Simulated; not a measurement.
# Tl2Pd4O8Li2, a composed functional: a self-consistent calculation at fixed positions

Program: an electronic-structure code (development build), plane waves with its own PAW datasets. The cell is a known structure type with other elements put in, at an estimated volume. It was generated, and needn't be a real material.

## Input

Lengths are in Å, energies in eV and positions fractional. Keys for the starting density, mixing and convergence are left out.

```yaml
crystal:
  lattice:
    - [6.879083, 0.0, 0.0]
    - [0.0, 6.879083, 0.0]
    - [0.0, 0.0, 4.335647]
  atoms:
    - { symbol: Tl, position: [0.25, 0.25, 0.4956] }
    - { symbol: Tl, position: [0.75, 0.75, 0.5044] }
    - { symbol: Pd, position: [0.0, 0.0, 0.0] }
    - { symbol: Pd, position: [0.5, 0.0, 0.0] }
    - { symbol: Pd, position: [0.5, 0.5, 0.0] }
    - { symbol: Pd, position: [0.0, 0.5, 0.0] }
    - { symbol: O, position: [0.25, 0.9778, 0.235] }
    - { symbol: O, position: [0.5222, 0.25, 0.235] }
    - { symbol: O, position: [0.25, 0.5222, 0.235] }
    - { symbol: O, position: [0.9778, 0.25, 0.235] }
    - { symbol: O, position: [0.75, 0.0222, 0.765] }
    - { symbol: O, position: [0.0222, 0.75, 0.765] }
    - { symbol: O, position: [0.75, 0.4778, 0.765] }
    - { symbol: O, position: [0.4778, 0.75, 0.765] }
    - { symbol: Li, position: [0.75, 0.25, 0.5] }
    - { symbol: Li, position: [0.25, 0.75, 0.5] }
kpoints:
  mp_grid: { grid: [3, 3, 4], shift: [0.0, 0.0, 0.5] }
magnetization:
  spin_polarized: false
scf:
  occupations: { method: cold, width: 0.0481 }
  lower_state_search: "off"
hamiltonian:
  pseudopotentials: { kind: paw }
  xc: { exchange: { pbe: 0.15, rpbe: 0.85 }, correlation: pbe }
basis:
  ecutwfc: 420
```

## Result

- Free energy: -55786.2579 eV per cell, -3486.6411 eV per atom (its zero depends on the PAW datasets)
- Energy extrapolated to zero smearing: -55786.2579 eV per cell
- Valence electrons: 152
- k-points at the start of the run: 6
- Spin: not polarised

Electrons near each atom are the smooth valence density's integral over a sphere (radii in Å: Tl 1.40, Pd 1.40, O 0.95, Li 1.40). The spheres may overlap, only waves up to 11 Å⁻¹ are summed, and the values aren't ionic charges.

| Atom | Electrons |
|---|---|
| Tl 1 | 11.41 |
| Tl 2 | 11.41 |
| Pd 3 | 17.61 |
| Pd 4 | 17.61 |
| Pd 5 | 17.61 |
| Pd 6 | 17.61 |
| O 7 | 5.68 |
| O 8 | 5.68 |
| O 9 | 5.68 |
| O 10 | 5.68 |
| O 11 | 5.68 |
| O 12 | 5.68 |
| O 13 | 5.68 |
| O 14 | 5.68 |
| Li 15 | 3.75 |
| Li 16 | 3.75 |

Long-wave Fourier components of the smooth valence density, as its integral over the cell times exp(-iG·r), in electrons:

| h k l | d, Å | Re | Im |
|---|---|---|---|
| 1 1 0 | 4.864 | -8.85 | 0.00 |
| 1 -1 0 | 4.864 | 8.85 | 0.00 |
| 0 0 1 | 4.336 | 38.1 | 0.00 |
| 0 1 1 | 3.668 | -17.2 | 0.00 |
| 0 1 -1 | 3.668 | 17.2 | 0.00 |
| 1 0 1 | 3.668 | -17.2 | 0.00 |
| 1 0 -1 | 3.668 | 17.2 | 0.00 |
| 0 2 0 | 3.439 | 30.1 | 0.00 |
| 2 0 0 | 3.439 | 30.1 | 0.00 |
| 1 1 1 | 3.237 | 11.3 | 0.00 |
| 1 1 -1 | 3.237 | 11.3 | 0.00 |
| 1 -1 1 | 3.237 | -11.3 | 0.00 |
| 1 -1 -1 | 3.237 | -11.3 | 0.00 |
| 0 2 1 | 2.695 | 58.0 | 0.00 |

This state isn't known to be the ground state.
